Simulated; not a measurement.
# F18Fe3Sn3, r2SCAN: a self-consistent calculation at fixed positions

Program: an electronic-structure code (development build), plane waves with its own PAW datasets. The cell is a slab in vacuum. It was generated, and needn't be a real material.

## Input

Lengths are in Å, energies in eV and positions fractional. Keys for the starting density, mixing and convergence are left out.

```yaml
crystal:
  lattice:
    - [5.272155, 0.0, 0.0]
    - [2.664842, 4.928197, 0.0]
    - [0.0, 0.0, 22.697745]
  atoms:
    - { symbol: F, position: [0.949094, 0.220274, 0.021783] }
    - { symbol: F, position: [0.57515, 0.927196, 0.214245] }
    - { symbol: F, position: [0.232696, 0.648258, 0.40913] }
    - { symbol: F, position: [0.941051, 0.039988, 0.133782] }
    - { symbol: F, position: [0.582111, 0.751232, 0.329647] }
    - { symbol: F, position: [0.206304, 0.488996, 0.522839] }
    - { symbol: F, position: [0.413755, 0.09668, 0.095879] }
    - { symbol: F, position: [0.03928, 0.814084, 0.291363] }
    - { symbol: F, position: [0.668651, 0.546182, 0.477479] }
    - { symbol: F, position: [0.923243, 0.671621, 0.051247] }
    - { symbol: F, position: [0.559621, 0.387917, 0.239766] }
    - { symbol: F, position: [0.185723, 0.104776, 0.433358] }
    - { symbol: F, position: [0.565593, 0.56435, 0.128546] }
    - { symbol: F, position: [0.199149, 0.272447, 0.319786] }
    - { symbol: F, position: [0.843691, 0.984039, 0.511152] }
    - { symbol: F, position: [0.097745, 0.489174, 0.171923] }
    - { symbol: F, position: [0.741322, 0.221881, 0.36322] }
    - { symbol: F, position: [0.382727, 0.91506, 0.552823] }
    - { symbol: Fe, position: [0.441656, 0.443014, 0.03686], spin: 4.0 }
    - { symbol: Fe, position: [0.06955, 0.157737, 0.233576], spin: 4.0 }
    - { symbol: Fe, position: [0.718628, 0.878418, 0.42275], spin: 4.0 }
    - { symbol: Sn, position: [0.722797, 0.812758, 0.136942] }
    - { symbol: Sn, position: [0.388422, 0.530894, 0.327933] }
    - { symbol: Sn, position: [0.998012, 0.236947, 0.516771] }
kpoints:
  mp_grid: { grid: [4, 4, 1], shift: [0.5, 0.5, 0.0] }
magnetization:
  spin_polarized: true
scf:
  occupations: { method: fermi_dirac }
hamiltonian:
  pseudopotentials: { kind: paw }
  xc: r2scan
basis:
  ecutwfc: 500
```

## Result

- Free energy: -46146.9134 eV per cell, -1922.7881 eV per atom (its zero depends on the PAW datasets)
- Energy extrapolated to zero smearing: -46146.8825 eV per cell
- Valence electrons: 216
- k-points at the start of the run: 8
- Spin: collinear

Electrons near each atom are the smooth valence density's integral over a sphere (radii in Å: F 0.96, Fe 1.40, Sn 1.40). The spheres may overlap, only waves up to 11 Å⁻¹ are summed, and the values aren't ionic charges. The spin moments are the program's own, from other spheres that don't overlap.

| Atom | Electrons | Spin moment, μB |
|---|---|---|
| F 1 | 6.59 | 0.09 |
| F 2 | 6.76 | 0.02 |
| F 3 | 6.72 | 0.02 |
| F 4 | 6.68 | 0.02 |
| F 5 | 6.74 | 0.01 |
| F 6 | 6.62 | 0.00 |
| F 7 | 6.76 | 0.01 |
| F 8 | 6.73 | 0.01 |
| F 9 | 6.70 | 0.02 |
| F 10 | 6.67 | 0.01 |
| F 11 | 6.66 | 0.02 |
| F 12 | 6.69 | 0.02 |
| F 13 | 6.74 | 0.02 |
| F 14 | 6.69 | 0.03 |
| F 15 | 6.72 | 0.02 |
| F 16 | 6.69 | 0.02 |
| F 17 | 6.71 | 0.02 |
| F 18 | 6.63 | 0.00 |
| Fe 19 | 14.32 | 3.64 |
| Fe 20 | 14.40 | 3.66 |
| Fe 21 | 14.39 | 3.63 |
| Sn 22 | 12.75 | 0.00 |
| Sn 23 | 12.58 | 0.00 |
| Sn 24 | 12.24 | 0.00 |

Long-wave Fourier components of the smooth valence density, as its integral over the cell times exp(-iG·r), in electrons:

| h k l | d, Å | Re | Im |
|---|---|---|---|
| 0 0 1 | 22.698 | -26.4 | -114 |
| 0 0 2 | 11.349 | 25.6 | -10.6 |
| 0 0 3 | 7.566 | -19.2 | -24.9 |
| 0 0 4 | 5.674 | 16.0 | -20.5 |
| 0 1 0 | 4.928 | 0.69 | -4.40 |
| 0 1 1 | 4.816 | -13.0 | -5.50 |
| 0 1 -1 | 4.816 | -15.4 | -4.39 |
| 1 1 0 | 4.660 | 1.16 | -2.42 |
| 1 0 0 | 4.638 | 0.81 | 4.42 |
| 1 1 1 | 4.565 | 2.86 | 9.89 |
| 1 1 -1 | 4.565 | -2.09 | 10.1 |
| 1 0 1 | 4.544 | -4.61 | 9.16 |
| 1 0 -1 | 4.544 | -11.8 | 1.36 |
| 0 0 5 | 4.540 | -13.1 | -0.01 |

This state isn't known to be the ground state.
